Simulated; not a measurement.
# La2Au2Ga2, HSE06: a self-consistent calculation at fixed positions

Program: an electronic-structure code (development build), plane waves with its own PAW datasets. The cell is a known structure type with other elements put in, then strained and with its atoms displaced. It was generated, and needn't be a real material.

## Input

Lengths are in Å, energies in eV and positions fractional. Keys for the starting density, mixing and convergence are left out.

```yaml
crystal:
  lattice:
    - [4.585615, 0.044307, -0.070538]
    - [-2.254437, 3.87636, 0.029315]
    - [-0.129006, -0.012573, 8.327838]
  atoms:
    - { symbol: La, position: [0.020115, 0.005648, 0.004839] }
    - { symbol: La, position: [0.081378, 0.027679, 0.4706] }
    - { symbol: Au, position: [0.347273, 0.641864, 0.259814] }
    - { symbol: Au, position: [0.651564, 0.326717, 0.767963] }
    - { symbol: Ga, position: [0.262549, 0.662801, 0.783645] }
    - { symbol: Ga, position: [0.664924, 0.314392, 0.255957] }
kpoints:
  mp_grid: { grid: [3, 3, 1], shift: [0, 0, 0] }
magnetization:
  spin_polarized: false
scf:
  occupations: { method: fermi_dirac }
hamiltonian:
  pseudopotentials: { kind: paw }
  xc: hse06
basis:
  ecutwfc: 420
```

## Result

The hybrid ran on the mesh above. Its free energy and density were then corrected to a 5×5×2 mesh, by adding the change that a PBE run showed between the two meshes.

- Free energy: -46384.8024 eV per cell, -7730.8004 eV per atom (its zero depends on the PAW datasets)
- Valence electrons: 86
- k-points at the start of the run: 5
- Spin: not polarised

Electrons near each atom are the smooth valence density's integral over a sphere (radii in Å: La 1.40, Au 1.40, Ga 1.40). The spheres may overlap, only waves up to 11 Å⁻¹ are summed, and the values aren't ionic charges.

| Atom | Electrons |
|---|---|
| La 1 | 8.12 |
| La 2 | 8.14 |
| Au 3 | 18.03 |
| Au 4 | 17.95 |
| Ga 5 | 12.11 |
| Ga 6 | 12.16 |

Long-wave Fourier components of the smooth valence density, as its integral over the cell times exp(-iG·r), in electrons:

| h k l | d, Å | Re | Im |
|---|---|---|---|
| 0 0 1 | 8.325 | 3.19 | -2.36 |
| 0 0 2 | 4.162 | -37.2 | 12.1 |
| 1 0 0 | 3.985 | -11.7 | -5.11 |
| 1 -1 0 | 3.918 | -13.7 | -3.75 |
| 0 1 0 | 3.898 | -13.6 | -3.45 |
| 1 0 -1 | 3.635 | 4.59 | -1.94 |
| 1 -1 -1 | 3.580 | -12.4 | 5.98 |
| 1 0 1 | 3.556 | -3.78 | 4.55 |
| 0 1 -1 | 3.534 | -5.54 | 0.81 |
| 0 1 1 | 3.527 | 3.59 | 0.85 |
| 1 -1 1 | 3.511 | 9.03 | -4.74 |
| 1 0 -2 | 2.920 | 22.1 | 0.47 |
| 1 -1 -2 | 2.889 | 27.0 | 3.88 |
| 0 1 -2 | 2.849 | 27.6 | 4.71 |

This state isn't known to be the ground state.
